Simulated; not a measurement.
# Ga12Y2, r2SCAN: a self-consistent calculation at fixed positions

Program: an electronic-structure code (development build), plane waves with its own PAW datasets. The cell is a known structure type with other elements put in, at an estimated volume, with no exact symmetry. It was generated, and needn't be a real material.

## Input

Lengths are in Å, energies in eV and positions fractional. Keys for the starting density, mixing and convergence are left out.

```yaml
crystal:
  lattice:
    - [5.74375296, -0.09394379, -0.02948732]
    - [-0.09394379, 6.09459611, -0.01130031]
    - [-0.0374312, -0.01434421, 7.56634437]
  atoms:
    - { symbol: Ga, position: [0.989258, 0.972384, 0.168885] }
    - { symbol: Ga, position: [0.989145, 0.007374, 0.836817] }
    - { symbol: Ga, position: [0.497882, 0.500108, 0.842753] }
    - { symbol: Ga, position: [0.502113, 0.49277, 0.163146] }
    - { symbol: Ga, position: [0.688093, 0.190685, 0.34433] }
    - { symbol: Ga, position: [0.809002, 0.659101, 0.348236] }
    - { symbol: Ga, position: [0.299059, 0.809154, 0.350608] }
    - { symbol: Ga, position: [0.168315, 0.308435, 0.360017] }
    - { symbol: Ga, position: [0.690833, 0.805698, 0.637572] }
    - { symbol: Ga, position: [0.8258, 0.340782, 0.638385] }
    - { symbol: Ga, position: [0.308671, 0.178792, 0.653069] }
    - { symbol: Ga, position: [0.183746, 0.67342, 0.645802] }
    - { symbol: "Y", position: [0.002431, 0.503425, 0.999822] }
    - { symbol: "Y", position: [0.50658, 0.993219, 0.983295] }
kpoints:
  mp_grid: { grid: [3, 3, 3], shift: [0.0, 0.0, 0.0] }
magnetization:
  spin_polarized: false
scf:
  occupations: { method: gaussian, width: 0.0114 }
  lower_state_search: "off"
hamiltonian:
  pseudopotentials: { kind: paw }
  xc: r2scan
basis:
  ecutwfc: 500
```

## Result

- Free energy: -53207.0966 eV per cell, -3800.5069 eV per atom (its zero depends on the PAW datasets)
- Energy extrapolated to zero smearing: -53207.0963 eV per cell
- Valence electrons: 178
- k-points at the start of the run: 14
- Spin: not polarised

Electrons near each atom are the smooth valence density's integral over a sphere (radii in Å: Ga 1.40, Y 1.40). The spheres may overlap, only waves up to 11 Å⁻¹ are summed, and the values aren't ionic charges.

| Atom | Electrons |
|---|---|
| Ga 1 | 12.31 |
| Ga 2 | 12.27 |
| Ga 3 | 12.31 |
| Ga 4 | 12.34 |
| Ga 5 | 12.11 |
| Ga 6 | 12.18 |
| Ga 7 | 12.08 |
| Ga 8 | 12.07 |
| Ga 9 | 12.07 |
| Ga 10 | 12.05 |
| Ga 11 | 12.14 |
| Ga 12 | 12.10 |
| Y 13 | 8.86 |
| Y 14 | 8.83 |

Long-wave Fourier components of the smooth valence density, as its integral over the cell times exp(-iG·r), in electrons:

| h k l | d, Å | Re | Im |
|---|---|---|---|
| 0 0 1 | 7.566 | -14.5 | -0.46 |
| 0 1 0 | 6.092 | -4.85 | 1.42 |
| 1 0 0 | 5.741 | 3.52 | 1.87 |
| 0 1 -1 | 4.754 | 1.63 | 0.27 |
| 0 1 1 | 4.736 | 2.94 | 1.27 |
| 1 0 -1 | 4.596 | -5.48 | 1.61 |
| 1 0 1 | 4.551 | -0.88 | -0.26 |
| 1 -1 0 | 4.246 | 14.0 | -2.10 |
| 1 1 0 | 4.114 | 13.7 | -1.41 |
| 0 0 2 | 3.783 | -27.5 | 1.38 |
| 1 -1 -1 | 3.710 | 18.6 | -0.72 |
| 1 -1 1 | 3.696 | 13.1 | 2.07 |
| 1 1 -1 | 3.629 | 15.3 | 9.58 |
| 1 1 1 | 3.599 | 17.7 | 0.63 |

This state isn't known to be the ground state.
